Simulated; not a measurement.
# CsSi6, RPBE: a self-consistent calculation at fixed positions

Program: an electronic-structure code (development build), plane waves with its own PAW datasets. The cell is a slab in vacuum. It was generated, and needn't be a real material.

## Input

Lengths are in Å, energies in eV and positions fractional. Keys for the starting density, mixing and convergence are left out.

```yaml
crystal:
  lattice:
    - [5.271698, 0.0, 0.0]
    - [-0.166617, -5.196808, 0.0]
    - [0.0, 0.0, 20.74196589]
  atoms:
    - { symbol: Cs, position: [0.468972, 0.534365, 0.54033313] }
    - { symbol: Si, position: [0.68881, 0.004376, 0.41901372] }
    - { symbol: Si, position: [0.28837, 0.004597, 0.41361298] }
    - { symbol: Si, position: [0.970586, 0.324267, 0.41612739] }
    - { symbol: Si, position: [0.007087, 0.715837, 0.40979722] }
    - { symbol: Si, position: [0.003129, 0.030318, 0.48515183] }
    - { symbol: Si, position: [0.956945, 0.032661, 0.59020278] }
kpoints:
  mp_grid: { grid: [4, 4, 1], shift: [0.0, 0.5, 0.0] }
magnetization:
  spin_polarized: false
scf:
  occupations: { method: gaussian, width: 0.0228 }
  lower_state_search: "off"
hamiltonian:
  pseudopotentials: { kind: paw }
  xc: rpbe
efield:
  axis: 3
  dipole_correction: true
  amplitude: -0.291
basis:
  ecutwfc: 420
```

## Result

- Free energy: -9505.8768 eV per cell, -1357.9824 eV per atom (its zero depends on the PAW datasets)
- Energy extrapolated to zero smearing: -9505.8755 eV per cell
- Valence electrons: 33
- k-points at the start of the run: 8
- Spin: not polarised

Electrons near each atom are the smooth valence density's integral over a sphere (radii in Å: Cs 1.40, Si 1.40). The spheres may overlap, only waves up to 11 Å⁻¹ are summed, and the values aren't ionic charges.

| Atom | Electrons |
|---|---|
| Cs 1 | 6.71 |
| Si 2 | 3.99 |
| Si 3 | 4.08 |
| Si 4 | 4.04 |
| Si 5 | 4.07 |
| Si 6 | 4.44 |
| Si 7 | 3.06 |

Long-wave Fourier components of the smooth valence density, as its integral over the cell times exp(-iG·r), in electrons:

| h k l | d, Å | Re | Im |
|---|---|---|---|
| 0 0 1 | 20.742 | -29.0 | -3.96 |
| 0 0 2 | 10.371 | 18.9 | 6.02 |
| 0 0 3 | 6.914 | -7.28 | -5.36 |
| 1 0 0 | 5.269 | 3.15 | -0.21 |
| 0 1 0 | 5.197 | 3.00 | 0.28 |
| 0 0 4 | 5.186 | -1.64 | 2.62 |
| 1 0 1 | 5.107 | -2.32 | -1.88 |
| 1 0 -1 | 5.107 | -2.19 | 2.46 |
| 0 1 1 | 5.041 | -2.16 | -2.25 |
| 0 1 -1 | 5.041 | -2.24 | 1.71 |
| 1 0 2 | 4.697 | 0.10 | 3.41 |
| 1 0 -2 | 4.697 | 0.14 | -4.33 |
| 0 1 2 | 4.646 | 0.35 | 3.88 |
| 0 1 -2 | 4.646 | 0.20 | -3.38 |

This state isn't known to be the ground state.
